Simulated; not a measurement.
# Y2Na2S4, PBE: a self-consistent calculation at fixed positions

Program: an electronic-structure code (development build), plane waves with its own PAW datasets. The cell is strained, with displaced atoms. It was generated, and needn't be a real material.

## Input

Lengths are in Å, energies in eV and positions fractional. Keys for the starting density, mixing and convergence are left out.

```yaml
crystal:
  lattice:
    - [5.887511, 3.411611, 0.01428]
    - [-1.944712, 3.380795, 0.004353]
    - [1.970803, 1.1504, 6.576167]
  atoms:
    - { symbol: "Y", position: [0.998422, 0.513794, 0.492748] }
    - { symbol: "Y", position: [0.505656, 0.077705, 0.50339] }
    - { symbol: Na, position: [0.986734, 0.078468, 0.002331] }
    - { symbol: Na, position: [0.510287, 0.43697, 0.959162] }
    - { symbol: S, position: [0.251947, 0.478054, 0.705661] }
    - { symbol: S, position: [0.745997, 0.995648, 0.735205] }
    - { symbol: S, position: [0.258809, 0.981136, 0.279219] }
    - { symbol: S, position: [0.773089, 0.529154, 0.248048] }
kpoints:
  mp_grid: { grid: [3, 5, 3], shift: [0.0, 0.5, 0.5] }
magnetization:
  spin_polarized: false
scf:
  occupations: { method: fermi_dirac }
  lower_state_search: "off"
hamiltonian:
  pseudopotentials: { kind: paw }
  xc: pbe
basis:
  ecutwfc: 420
```

## Result

- Free energy: -14292.4438 eV per cell, -1786.5555 eV per atom (its zero depends on the PAW datasets)
- Energy extrapolated to zero smearing: -14292.4438 eV per cell
- Valence electrons: 64
- k-points at the start of the run: 23
- Spin: not polarised

Electrons near each atom are the smooth valence density's integral over a sphere (radii in Å: Y 1.40, Na 1.40, S 1.32). The spheres may overlap, only waves up to 11 Å⁻¹ are summed, and the values aren't ionic charges.

| Atom | Electrons |
|---|---|
| Y 1 | 8.92 |
| Y 2 | 8.98 |
| Na 3 | 8.34 |
| Na 4 | 8.34 |
| S 5 | 5.52 |
| S 6 | 5.45 |
| S 7 | 5.42 |
| S 8 | 5.42 |

Long-wave Fourier components of the smooth valence density, as its integral over the cell times exp(-iG·r), in electrons:

| h k l | d, Å | Re | Im |
|---|---|---|---|
| 0 0 1 | 6.571 | -4.67 | 1.55 |
| 1 0 0 | 6.424 | 0.26 | 1.57 |
| 1 0 1 | 5.611 | 0.09 | -0.70 |
| 1 0 -1 | 3.984 | 0.52 | 5.21 |
| 0 1 0 | 3.900 | -0.98 | -8.17 |
| 1 0 2 | 3.418 | 0.59 | -2.27 |
| 0 1 1 | 3.357 | 2.58 | -4.72 |
| 2 0 1 | 3.355 | 5.19 | 1.95 |
| 0 1 -1 | 3.351 | -1.51 | -2.39 |
| 1 1 0 | 3.337 | 0.60 | 3.06 |
| 1 -1 0 | 3.330 | 1.02 | -2.42 |
| 0 0 2 | 3.286 | 12.7 | 2.28 |
| 2 0 0 | 3.212 | 12.8 | 1.10 |
| 1 1 1 | 3.208 | 10.7 | -2.50 |

This state isn't known to be the ground state.
